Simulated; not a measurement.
# CoTaBa2O6, PBEsol +U: a self-consistent calculation at fixed positions

Program: an electronic-structure code (development build), plane waves with its own PAW datasets. The cell is a known structure type with other elements put in, at an estimated volume. It was generated, and needn't be a real material.

## Input

Lengths are in Å, energies in eV and positions fractional. Keys for the starting density, mixing and convergence are left out.

```yaml
crystal:
  lattice:
    - [0.0, 3.95471855, 3.95471855]
    - [3.95471855, 0.0, 3.95471855]
    - [3.95471855, 3.95471855, 0.0]
  atoms:
    - { symbol: Co, position: [0.0, 0.0, 0.0], spin: 4.0 }
    - { symbol: Ta, position: [0.5, 0.5, 0.5] }
    - { symbol: Ba, position: [0.25, 0.25, 0.25] }
    - { symbol: Ba, position: [0.75, 0.75, 0.75] }
    - { symbol: O, position: [0.751598183, 0.248401817, 0.248401817] }
    - { symbol: O, position: [0.248401817, 0.751598183, 0.751598183] }
    - { symbol: O, position: [0.248401817, 0.751598183, 0.248401817] }
    - { symbol: O, position: [0.751598183, 0.248401817, 0.751598183] }
    - { symbol: O, position: [0.248401817, 0.248401817, 0.751598183] }
    - { symbol: O, position: [0.751598183, 0.751598183, 0.248401817] }
kpoints:
  mp_grid: { grid: [4, 4, 4], shift: [0.0, 0.0, 0.0] }
magnetization:
  spin_polarized: true
scf:
  occupations: { method: fermi_dirac }
hamiltonian:
  pseudopotentials: { kind: paw }
  xc: pbesol
  hubbard:
    projectors: all-electron-ortho-atomic
    sites: [{ species: Co, l: d, u_eff: 1.75 }]
basis:
  ecutwfc: 420
```

## Result

- Free energy: -29999.1872 eV per cell, -2999.9187 eV per atom (its zero depends on the PAW datasets)
- Energy extrapolated to zero smearing: -29999.1862 eV per cell
- Valence electrons: 86
- k-points at the start of the run: 36 (the crystal's symmetry wasn't imposed)
- Spin: collinear, with every site's spin moment under 0.01 μB

Electrons near each atom are the smooth valence density's integral over a sphere (radii in Å: Co 1.39, Ta 1.40, Ba 1.40, O 0.95). The spheres may overlap, only waves up to 11 Å⁻¹ are summed, and the values aren't ionic charges.

| Atom | Electrons |
|---|---|
| Co 1 | 17.34 |
| Ta 2 | 11.98 |
| Ba 3 | 7.46 |
| Ba 4 | 7.46 |
| O 5 | 5.71 |
| O 6 | 5.71 |
| O 7 | 5.71 |
| O 8 | 5.71 |
| O 9 | 5.71 |
| O 10 | 5.71 |

Eigenvalues of the Hubbard occupation matrices (spin up; spin down):

- Co 1 3d: 0.35 0.35 0.99 0.99 0.99; 0.35 0.35 0.99 0.99 0.99

Long-wave Fourier components of the smooth valence density, as its integral over the cell times exp(-iG·r), in electrons:

| h k l | d, Å | Re | Im |
|---|---|---|---|
| 0 0 1 | 4.566 | 5.67 | 0.00 |
| 0 1 0 | 4.566 | 5.67 | 0.00 |
| 1 0 0 | 4.566 | 5.67 | 0.00 |
| 1 1 1 | 4.566 | 5.67 | 0.00 |
| 0 1 1 | 3.955 | 22.0 | 0.00 |
| 1 0 1 | 3.955 | 22.0 | 0.00 |
| 1 1 0 | 3.955 | 22.0 | 0.00 |
| 0 1 -1 | 2.796 | 15.3 | 0.00 |
| 1 0 -1 | 2.796 | 15.3 | 0.00 |
| 1 1 2 | 2.796 | 15.3 | 0.00 |
| 1 2 1 | 2.796 | 15.3 | 0.00 |
| 1 -1 0 | 2.796 | 15.3 | 0.00 |
| 2 1 1 | 2.796 | 15.3 | 0.00 |
| 0 1 2 | 2.385 | 6.08 | 0.00 |

This state isn't known to be the ground state.
